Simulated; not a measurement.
# Sc3Ag3Sn3, PBE: a self-consistent calculation at fixed positions

Program: an electronic-structure code (development build), plane waves with its own PAW datasets. The cell is strained, with displaced atoms. It was generated, and needn't be a real material.

## Input

Lengths are in Å, energies in eV and positions fractional. Keys for the starting density, mixing and convergence are left out.

```yaml
crystal:
  lattice:
    - [3.53783, 6.112162, 0.049353]
    - [-3.552023, 6.120357, 0.140658]
    - [-0.055941, 0.067213, 4.497631]
  atoms:
    - { symbol: Sc, position: [0.575147, 0.425503, 0.480187] }
    - { symbol: Sc, position: [0.449654, 0.984596, 0.509499] }
    - { symbol: Sc, position: [0.006126, 0.566813, 0.50443] }
    - { symbol: Ag, position: [0.22626, 0.757068, 0.00845] }
    - { symbol: Ag, position: [0.741874, 0.014168, 0.993862] }
    - { symbol: Ag, position: [0.990966, 0.237588, 0.017665] }
    - { symbol: Sn, position: [0.664016, 0.678572, 0.001242] }
    - { symbol: Sn, position: [0.325499, 0.347625, 0.986296] }
    - { symbol: Sn, position: [0.012789, 0.989141, 0.486865] }
kpoints:
  mp_grid: { grid: [3, 3, 4], shift: [0.5, 0.0, 0.0] }
magnetization:
  spin_polarized: false
scf:
  occupations: { method: fermi_dirac }
  lower_state_search: "off"
hamiltonian:
  pseudopotentials: { kind: paw }
  xc: pbe
basis:
  ecutwfc: 420
```

## Result

- Free energy: -47255.5106 eV per cell, -5250.6123 eV per atom (its zero depends on the PAW datasets)
- Energy extrapolated to zero smearing: -47255.4712 eV per cell
- Valence electrons: 132
- k-points at the start of the run: 19
- Spin: not polarised

Electrons near each atom are the smooth valence density's integral over a sphere (radii in Å: Sc 1.40, Ag 1.40, Sn 1.40). The spheres may overlap, only waves up to 11 Å⁻¹ are summed, and the values aren't ionic charges.

| Atom | Electrons |
|---|---|
| Sc 1 | 9.38 |
| Sc 2 | 9.40 |
| Sc 3 | 9.41 |
| Ag 4 | 18.20 |
| Ag 5 | 18.18 |
| Ag 6 | 18.15 |
| Sn 7 | 12.45 |
| Sn 8 | 12.47 |
| Sn 9 | 12.41 |

Long-wave Fourier components of the smooth valence density, as the integral over the cell of the density times exp(-iG·r), in electrons:

| h k l | d, Å | Re | Im |
|---|---|---|---|
| 0 1 0 | 6.137 | 11.3 | 0.84 |
| 1 0 0 | 6.128 | 11.1 | 0.77 |
| 1 1 0 | 6.114 | 12.1 | 2.73 |
| 0 0 1 | 4.495 | 32.9 | -2.31 |
| 0 1 1 | 3.692 | 2.23 | -1.19 |
| 1 1 1 | 3.675 | 0.70 | -1.63 |
| 1 0 -1 | 3.636 | 2.85 | 2.92 |
| 1 0 1 | 3.613 | 3.02 | -1.53 |
| 1 1 -1 | 3.570 | 6.21 | 5.46 |
| 0 1 -1 | 3.564 | 3.29 | -1.65 |
| 1 -1 0 | 3.544 | 2.94 | 16.1 |
| 1 2 0 | 3.536 | 6.96 | 10.9 |
| 2 1 0 | 3.531 | 12.8 | -17.3 |
| 0 2 0 | 3.068 | 1.62 | 0.97 |

This state isn't known to be the ground state.
